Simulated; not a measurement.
# Zr2Br8, a composed functional: a self-consistent calculation at fixed positions

Program: an electronic-structure code (development build), plane waves with its own PAW datasets. The cell is a known structure type with other elements put in, then strained and with its atoms displaced. It was generated, and needn't be a real material.

## Input

Lengths are in Å, energies in eV and positions fractional. Keys for the starting density, mixing and convergence are left out.

```yaml
crystal:
  lattice:
    - [6.726474, 0.041691, 0.057642]
    - [0.04861, 7.786067, -0.007863]
    - [-2.098017, -0.019581, 6.148189]
  atoms:
    - { symbol: Zr, position: [0.46927, 0.342758, 0.287806] }
    - { symbol: Zr, position: [0.5148, 0.64045, 0.769408] }
    - { symbol: Br, position: [0.30757, 0.61592, 0.001698] }
    - { symbol: Br, position: [0.689142, 0.581072, 0.497451] }
    - { symbol: Br, position: [0.706891, 0.393191, 0.00656] }
    - { symbol: Br, position: [0.24684, 0.398608, 0.498294] }
    - { symbol: Br, position: [0.235852, 0.186981, 0.0292] }
    - { symbol: Br, position: [0.742079, 0.112192, 0.481306] }
    - { symbol: Br, position: [0.718039, 0.877582, 0.958555] }
    - { symbol: Br, position: [0.279322, 0.831695, 0.502437] }
kpoints:
  mp_grid: { grid: [3, 3, 3], shift: [0.0, 0.0, 0.0] }
magnetization:
  spin_polarized: false
scf:
  occupations: { method: fermi_dirac }
  lower_state_search: "off"
hamiltonian:
  pseudopotentials: { kind: paw }
  xc: { exchange: r2scan, correlation: pbesol }
basis:
  ecutwfc: 500
```

## Result

- Free energy: -30810.6569 eV per cell, -3081.0657 eV per atom (its zero depends on the PAW datasets)
- Energy extrapolated to zero smearing: -30810.6569 eV per cell
- Valence electrons: 80
- k-points at the start of the run: 14
- Spin: not polarised

Electrons near each atom are the smooth valence density's integral over a sphere (radii in Å: Zr 1.40, Br 1.40). The spheres may overlap, only waves up to 11 Å⁻¹ are summed, and the values aren't ionic charges.

| Atom | Electrons |
|---|---|
| Zr 1 | 10.27 |
| Zr 2 | 10.31 |
| Br 3 | 6.33 |
| Br 4 | 6.36 |
| Br 5 | 6.24 |
| Br 6 | 6.30 |
| Br 7 | 6.30 |
| Br 8 | 6.12 |
| Br 9 | 6.20 |
| Br 10 | 6.21 |

Long-wave Fourier components of the smooth valence density, as its integral over the cell times exp(-iG·r), in electrons:

| h k l | d, Å | Re | Im |
|---|---|---|---|
| 0 1 0 | 7.786 | -17.3 | -1.02 |
| 1 0 0 | 6.384 | -27.0 | -1.15 |
| 0 0 1 | 6.166 | -1.37 | -0.39 |
| 1 0 -1 | 5.357 | 4.21 | 1.47 |
| 1 1 0 | 4.964 | 11.4 | 0.47 |
| 1 -1 0 | 4.910 | 14.4 | 5.79 |
| 0 1 -1 | 4.839 | 16.0 | 1.29 |
| 0 1 1 | 4.829 | -15.6 | 0.60 |
| 1 1 -1 | 4.437 | -16.6 | -3.42 |
| 1 -1 -1 | 4.390 | 16.4 | 1.52 |
| 0 2 0 | 3.893 | -4.01 | 0.60 |
| 1 0 1 | 3.868 | -2.96 | 0.20 |
| 1 1 1 | 3.472 | 8.58 | -1.21 |
| 1 -1 1 | 3.457 | -7.02 | 1.63 |

This state isn't known to be the ground state.
